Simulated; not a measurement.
# Ni4I8, PBE +U: a self-consistent calculation at fixed positions

Program: an electronic-structure code (development build), plane waves with its own PAW datasets. The cell is a crystal's, with a point defect. It was generated, and needn't be a real material.

## Input

Lengths are in Å, energies in eV and positions fractional. Keys for the starting density, mixing and convergence are left out.

```yaml
crystal:
  lattice:
    - [6.029789, 3.468486, 0.000125]
    - [-4.027923, 6.950937, -0.006579]
    - [2.012798, 1.151437, 6.742513]
  atoms:
    - { symbol: Ni, position: [0.997344, 0.97457, 0.007743], spin: 2.0 }
    - { symbol: I, position: [0.978921, 0.508869, 0.001694] }
    - { symbol: Ni, position: [0.482495, 0.259176, 0.032597], spin: -2.0 }
    - { symbol: Ni, position: [0.524288, 0.73605, 0.973947], spin: 2.0 }
    - { symbol: I, position: [0.260622, 0.274639, 0.719102] }
    - { symbol: I, position: [0.245067, 0.731788, 0.758655] }
    - { symbol: I, position: [0.769386, 0.986989, 0.759227] }
    - { symbol: I, position: [0.700323, 0.504371, 0.744647] }
    - { symbol: I, position: [0.227589, 0.018761, 0.275583] }
    - { symbol: I, position: [0.25311, 0.469427, 0.282938] }
    - { symbol: Ni, position: [0.7368, 0.226963, 0.278586], spin: -2.0 }
    - { symbol: I, position: [0.764792, 0.771646, 0.253205] }
  symmetry: { detect: false, time_reversal: true }
kpoints:
  mp_grid: { grid: [3, 3, 3], shift: [0.5, 0.0, 0.0] }
magnetization:
  spin_polarized: true
scf:
  occupations: { method: fermi_dirac }
  lower_state_search: "off"
hamiltonian:
  pseudopotentials: { kind: paw }
  xc: pbe
  hubbard:
    projectors: all-electron-ortho-atomic
    sites: [{ species: Ni, l: d, u: 6.7, j: 0.49 }]
total_charge: -1
basis:
  ecutwfc: 420
```

## Result

- Free energy: -83444.0123 eV per cell, -6953.6677 eV per atom (its zero depends on the PAW datasets)
- Energy extrapolated to zero smearing: -83443.9033 eV per cell
- Valence electrons: 209
- k-points at the start of the run: 14
- Spin: collinear

Electrons near each atom are the smooth valence density's integral over a sphere (radii in Å: Ni 1.38, I 1.40). The spheres may overlap, only waves up to 11 Å⁻¹ are summed, and the values aren't ionic charges. The spin moments are the program's own, from other spheres that don't overlap.

| Atom | Electrons | Spin moment, μB |
|---|---|---|
| Ni 1 | 17.23 | 0.96 |
| I 2 | 15.06 | -0.01 |
| Ni 3 | 17.15 | -0.96 |
| Ni 4 | 17.23 | 0.95 |
| I 5 | 15.06 | -0.01 |
| I 6 | 15.15 | 0.02 |
| I 7 | 15.11 | 0.00 |
| I 8 | 15.15 | -0.01 |
| I 9 | 15.09 | -0.01 |
| I 10 | 15.12 | -0.02 |
| Ni 11 | 16.87 | -1.01 |
| I 12 | 15.12 | 0.01 |

Long-wave Fourier components of the smooth valence density, as its integral over the cell times exp(-iG·r), in electrons:

| h k l | d, Å | Re | Im |
|---|---|---|---|
| 0 1 0 | 8.034 | -0.46 | -0.99 |
| 0 0 1 | 6.742 | 54.4 | -2.93 |
| 1 0 0 | 6.578 | -3.27 | 3.87 |
| 1 0 1 | 5.731 | 0.73 | 2.15 |
| 0 1 -1 | 5.169 | 15.4 | 19.0 |
| 0 1 1 | 5.160 | -12.2 | 1.40 |
| 1 -1 0 | 5.096 | 20.7 | -0.44 |
| 1 1 0 | 5.083 | 5.14 | 13.9 |
| 1 -1 1 | 4.674 | -0.01 | -2.19 |
| 1 1 1 | 4.658 | 8.40 | 5.08 |
| 1 0 -1 | 4.090 | -4.42 | 10.8 |
| 0 2 0 | 4.017 | -5.53 | 5.64 |
| 1 -1 -1 | 3.646 | 13.9 | -7.13 |
| 1 1 -1 | 3.644 | -4.42 | -1.33 |

This state isn't known to be the ground state.
